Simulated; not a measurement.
# DyO6C3H3, r2SCAN: a self-consistent calculation at fixed positions

Program: an electronic-structure code (development build), plane waves with its own PAW datasets. The cell is strained, with displaced atoms. It was generated, and needn't be a real material.

## Input

Lengths are in Å, energies in eV and positions fractional. Keys for the starting density, mixing and convergence are left out.

```yaml
crystal:
  lattice:
    - [5.185702, 2.939579, 1.232302]
    - [-5.353133, 3.200432, 1.298628]
    - [0.142189, -6.129149, 1.240727]
  atoms:
    - { symbol: Dy, position: [0.074478, 0.073745, 0.070993] }
    - { symbol: O, position: [0.188297, 0.181876, 0.787744] }
    - { symbol: O, position: [0.786418, 0.181553, 0.184501] }
    - { symbol: O, position: [0.184766, 0.787691, 0.18271] }
    - { symbol: O, position: [0.478611, 0.481104, 0.730029] }
    - { symbol: O, position: [0.729837, 0.478466, 0.47882] }
    - { symbol: O, position: [0.476743, 0.733531, 0.480751] }
    - { symbol: C, position: [0.460376, 0.456367, 0.917865] }
    - { symbol: C, position: [0.921538, 0.457743, 0.456061] }
    - { symbol: C, position: [0.458041, 0.922158, 0.457566] }
    - { symbol: H, position: [0.693089, 0.693973, 0.211772] }
    - { symbol: H, position: [0.212841, 0.692236, 0.692696] }
    - { symbol: H, position: [0.690865, 0.211486, 0.691916] }
kpoints:
  mp_grid: { grid: [5, 5, 5], shift: [0.0, 0.0, 0.0] }
magnetization:
  spin_polarized: false
scf:
  occupations: { method: fermi_dirac }
  lower_state_search: standard
hamiltonian:
  pseudopotentials: { kind: paw }
  xc: r2scan
basis:
  ecutwfc: 500
```

## Result

- Free energy: -14830.6845 eV per cell, -1140.8219 eV per atom (its zero depends on the PAW datasets)
- Energy extrapolated to zero smearing: -14830.5503 eV per cell
- Valence electrons: 71
- k-points at the start of the run: 63
- Spin: not polarised

Electrons near each atom are the smooth valence density's integral over a sphere (radii in Å: Dy 1.40, O 0.95, C 1.06, H 0.66). The spheres may overlap, only waves up to 11 Å⁻¹ are summed, and the values aren't ionic charges.

| Atom | Electrons |
|---|---|
| Dy 1 | 17.66 |
| O 2 | 6.03 |
| O 3 | 6.09 |
| O 4 | 6.05 |
| O 5 | 5.97 |
| O 6 | 6.00 |
| O 7 | 5.93 |
| C 8 | 5.63 |
| C 9 | 5.84 |
| C 10 | 5.62 |
| H 11 | 0.98 |
| H 12 | 1.00 |
| H 13 | 0.99 |

Long-wave Fourier components of the smooth valence density, as its integral over the cell times exp(-iG·r), in electrons:

| h k l | d, Å | Re | Im |
|---|---|---|---|
| 0 1 -1 | 5.413 | 15.1 | -0.17 |
| 1 -1 0 | 5.264 | 14.7 | -0.23 |
| 1 0 -1 | 5.186 | 14.7 | -0.07 |
| 0 1 0 | 3.514 | 4.51 | -6.16 |
| 0 0 1 | 3.483 | 4.34 | -5.94 |
| 1 0 0 | 3.465 | 4.02 | -6.35 |
| 1 -2 1 | 3.112 | -0.62 | -0.49 |
| 1 1 -2 | 3.064 | -0.91 | -1.27 |
| 2 -1 -1 | 2.983 | -1.45 | 0.75 |
| 1 1 -1 | 2.923 | 14.8 | 9.21 |
| 1 -1 1 | 2.914 | 15.3 | 9.56 |
| 1 -1 -1 | 2.896 | 15.0 | -9.79 |
| 0 2 -2 | 2.706 | 20.7 | -0.12 |
| 2 -2 0 | 2.632 | 20.4 | -0.72 |

This state isn't known to be the ground state.
